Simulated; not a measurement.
# SrSb2O6, PBE: a self-consistent calculation at fixed positions

Program: an electronic-structure code (development build), plane waves with its own PAW datasets. The cell is strained, with displaced atoms. It was generated, and needn't be a real material.

## Input

Lengths are in Å, energies in eV and positions fractional. Keys for the starting density, mixing and convergence are left out.

```yaml
crystal:
  lattice:
    - [2.631215, 4.603436, -0.025076]
    - [-2.791678, 4.696079, 0.025608]
    - [-0.051582, 0.000312, 5.402417]
  atoms:
    - { symbol: Sr, position: [0.990042, 0.012298, 0.002039] }
    - { symbol: Sb, position: [0.337264, 0.339184, 0.511349] }
    - { symbol: Sb, position: [0.666938, 0.659101, 0.494839] }
    - { symbol: O, position: [0.375762, 0.606158, 0.299114] }
    - { symbol: O, position: [0.999213, 0.373477, 0.304747] }
    - { symbol: O, position: [0.617238, 0.996643, 0.295221] }
    - { symbol: O, position: [0.007919, 0.613155, 0.694686] }
    - { symbol: O, position: [0.627243, 0.380156, 0.690872] }
    - { symbol: O, position: [0.384508, 0.987503, 0.697542] }
kpoints:
  mp_grid: { grid: [4, 4, 4], shift: [0.5, 0.0, 0.5] }
magnetization:
  spin_polarized: false
scf:
  occupations: { method: fermi_dirac }
  lower_state_search: "off"
hamiltonian:
  pseudopotentials: { kind: paw }
  xc: pbe
basis:
  ecutwfc: 420
```

## Result

- Free energy: -19919.2309 eV per cell, -2213.2479 eV per atom (its zero depends on the PAW datasets)
- Energy extrapolated to zero smearing: -19919.2309 eV per cell
- Valence electrons: 76
- k-points at the start of the run: 32
- Spin: not polarised

Electrons near each atom are the smooth valence density's integral over a sphere (radii in Å: Sr 1.40, Sb 1.40, O 0.95). The spheres may overlap, only waves up to 11 Å⁻¹ are summed, and the values aren't ionic charges.

| Atom | Electrons |
|---|---|
| Sr 1 | 7.96 |
| Sb 2 | 14.00 |
| Sb 3 | 13.93 |
| O 4 | 5.78 |
| O 5 | 5.75 |
| O 6 | 5.70 |
| O 7 | 5.78 |
| O 8 | 5.83 |
| O 9 | 5.71 |

Long-wave Fourier components of the smooth valence density, as its integral over the cell times exp(-iG·r), in electrons:

| h k l | d, Å | Re | Im |
|---|---|---|---|
| 0 0 1 | 5.402 | -27.6 | 0.12 |
| 0 1 0 | 4.754 | -10.7 | -0.74 |
| 1 1 0 | 4.648 | -8.24 | -0.16 |
| 1 0 0 | 4.614 | -9.58 | 0.44 |
| 0 1 1 | 3.598 | 18.3 | -0.42 |
| 0 1 -1 | 3.540 | 17.6 | 0.12 |
| 1 0 -1 | 3.537 | 15.8 | 0.31 |
| 1 1 -1 | 3.524 | 15.7 | 0.15 |
| 1 1 1 | 3.522 | 15.3 | -0.03 |
| 1 0 1 | 3.480 | 17.2 | 0.04 |
| 1 2 0 | 2.731 | 7.66 | -1.51 |
| 1 -1 0 | 2.710 | 7.94 | 1.00 |
| 0 0 2 | 2.701 | 0.34 | -1.46 |
| 2 1 0 | 2.651 | 9.24 | -0.21 |

This state isn't known to be the ground state.
